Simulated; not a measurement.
# MoPd2, LDA +U with spin-orbit coupling: a self-consistent calculation at fixed positions

Program: an electronic-structure code (development build), plane waves with its own PAW datasets. The cell is a known structure type with other elements put in, at an estimated volume. It was generated, and needn't be a real material.

## Input

Lengths are in Å, energies in eV and positions fractional. Keys for the starting density, mixing and convergence are left out.

```yaml
crystal:
  lattice:
    - [0.0, 0.0, 3.831118]
    - [2.689122, 0.0, 0.0]
    - [1.344561, 4.030747, -1.915559]
  atoms:
    - { symbol: Mo, position: [0.0, 0.0, 0.0] }
    - { symbol: Pd, position: [0.353, 0.647, 0.706] }
    - { symbol: Pd, position: [0.647, 0.353, 0.294] }
kpoints:
  mp_grid: { grid: [5, 7, 5], shift: [0.0, 0.0, 0.0] }
magnetization:
  noncollinear: true
  spin_orbit: true
scf:
  occupations: { method: fermi_dirac, width: 0.077 }
hamiltonian:
  pseudopotentials: { kind: paw_fr }
  xc: lda
  hubbard:
    projectors: all-electron-ortho-atomic
    sites: [{ species: Mo, l: d, u_eff: 3.3 }]
basis:
  ecutwfc: 420
```

## Result

- Free energy: -18532.9562 eV per cell, -6177.6521 eV per atom (its zero depends on the PAW datasets)
- Energy extrapolated to zero smearing: -18532.9408 eV per cell
- Valence electrons: 50
- k-points at the start of the run: 54
- Spin: spinor wavefunctions, with every site's spin moment under 0.01 μB

Electrons near each atom are the smooth valence density's integral over a sphere (radii in Å: Mo 1.40, Pd 1.40). The spheres may overlap, only waves up to 11 Å⁻¹ are summed, and the values aren't ionic charges.

| Atom | Electrons |
|---|---|
| Mo 1 | 12.95 |
| Pd 2 | 17.79 |
| Pd 3 | 17.79 |

Eigenvalues of the Hubbard occupation matrices (spin and orbital together):

- Mo 1 4d: 0.49 0.49 0.52 0.52 0.57 0.57 0.60 0.60 0.61 0.61

Long-wave Fourier components of the smooth valence density, as its integral over the cell times exp(-iG·r), in electrons:

| h k l | d, Å | Re | Im |
|---|---|---|---|
| 0 0 1 | 4.031 | 2.25 | 0.00 |
| 1 0 0 | 3.460 | -6.70 | 0.00 |
| 1 0 -1 | 3.460 | -6.70 | 0.00 |
| 0 1 0 | 2.551 | -5.75 | 0.00 |
| 0 1 1 | 2.551 | -5.75 | 0.00 |
| 1 1 0 | 2.201 | 21.8 | 0.00 |
| 1 -1 -1 | 2.201 | 21.8 | 0.00 |
| 1 0 1 | 2.200 | 20.8 | 0.00 |
| 1 0 -2 | 2.200 | 20.8 | 0.00 |
| 0 0 2 | 2.015 | -8.29 | 0.00 |
| 1 1 1 | 1.932 | 0.26 | 0.00 |
| 1 1 -1 | 1.932 | 0.26 | 0.00 |
| 1 -1 0 | 1.932 | 0.26 | 0.00 |
| 1 -1 -2 | 1.932 | 0.26 | 0.00 |

This state isn't known to be the ground state.
